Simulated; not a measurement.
# Ca2Se2O6F2, a composed functional: a self-consistent calculation at fixed positions

Program: an electronic-structure code (development build), plane waves with its own PAW datasets. The cell is a known structure type with other elements put in, at an estimated volume. It was generated, and needn't be a real material.

## Input

Lengths are in Å, energies in eV and positions fractional. Keys for the starting density, mixing and convergence are left out.

```yaml
crystal:
  lattice:
    - [4.668995, 4.166012, 0.0]
    - [4.668995, -4.166012, 0.0]
    - [0.0, 0.0, -5.445338]
  atoms:
    - { symbol: Ca, position: [0.1947, 0.8053, 0.0] }
    - { symbol: Ca, position: [0.8053, 0.1947, 0.0] }
    - { symbol: Se, position: [0.2913, 0.2913, 0.7285] }
    - { symbol: Se, position: [0.7087, 0.7087, 0.2715] }
    - { symbol: O, position: [0.5323, 0.2129, 0.7792] }
    - { symbol: O, position: [0.7871, 0.4677, 0.2208] }
    - { symbol: O, position: [0.4677, 0.7871, 0.2208] }
    - { symbol: O, position: [0.2129, 0.5323, 0.7792] }
    - { symbol: F, position: [0.2744, 0.2744, 0.4173] }
    - { symbol: F, position: [0.7256, 0.7256, 0.5827] }
    - { symbol: O, position: [0.131, 0.131, 0.8278] }
    - { symbol: O, position: [0.869, 0.869, 0.1722] }
kpoints:
  mp_grid: { grid: [3, 3, 4], shift: [0.5, 0.5, 0.5] }
magnetization:
  spin_polarized: false
scf:
  occupations: { method: gaussian, width: 0.0221 }
  lower_state_search: "off"
hamiltonian:
  pseudopotentials: { kind: paw }
  xc:
    exchange: { pbe: { weight: 1.0, kappa: 1.261, mu: 0.1179 } }
    correlation: { pbe: { weight: 1.0, beta: 0.0882 } }
basis:
  ecutwfc: 420
```

## Result

- Free energy: -19336.3287 eV per cell, -1611.3607 eV per atom (its zero depends on the PAW datasets)
- Energy extrapolated to zero smearing: -19336.3277 eV per cell
- Valence electrons: 102
- k-points at the start of the run: 12
- Spin: not polarised

Electrons near each atom are the smooth valence density's integral over a sphere (radii in Å: Ca 1.40, Se 1.40, O 0.95, F 0.96). The spheres may overlap, only waves up to 11 Å⁻¹ are summed, and the values aren't ionic charges.

| Atom | Electrons |
|---|---|
| Ca 1 | 8.82 |
| Ca 2 | 8.82 |
| Se 3 | 19.24 |
| Se 4 | 19.24 |
| O 5 | 5.96 |
| O 6 | 5.96 |
| O 7 | 5.96 |
| O 8 | 5.96 |
| F 9 | 6.78 |
| F 10 | 6.78 |
| O 11 | 5.93 |
| O 12 | 5.93 |

Long-wave Fourier components of the smooth valence density, as its integral over the cell times exp(-iG·r), in electrons:

| h k l | d, Å | Re | Im |
|---|---|---|---|
| 0 1 0 | 6.217 | -4.39 | 0.00 |
| 1 0 0 | 6.217 | -4.39 | 0.00 |
| 0 0 1 | 5.445 | 10.2 | 0.00 |
| 1 1 0 | 4.669 | -21.2 | 0.00 |
| 1 -1 0 | 4.166 | 28.1 | 0.00 |
| 0 1 1 | 4.096 | 41.3 | 0.00 |
| 0 1 -1 | 4.096 | -23.1 | 0.00 |
| 1 0 1 | 4.096 | 41.3 | 0.00 |
| 1 0 -1 | 4.096 | -23.1 | 0.00 |
| 1 1 1 | 3.545 | 4.32 | 0.00 |
| 1 1 -1 | 3.545 | 45.1 | 0.00 |
| 1 -1 1 | 3.309 | -19.2 | 0.00 |
| 1 -1 -1 | 3.309 | -19.2 | 0.00 |
| 0 2 0 | 3.108 | -38.5 | 0.00 |

This state isn't known to be the ground state.
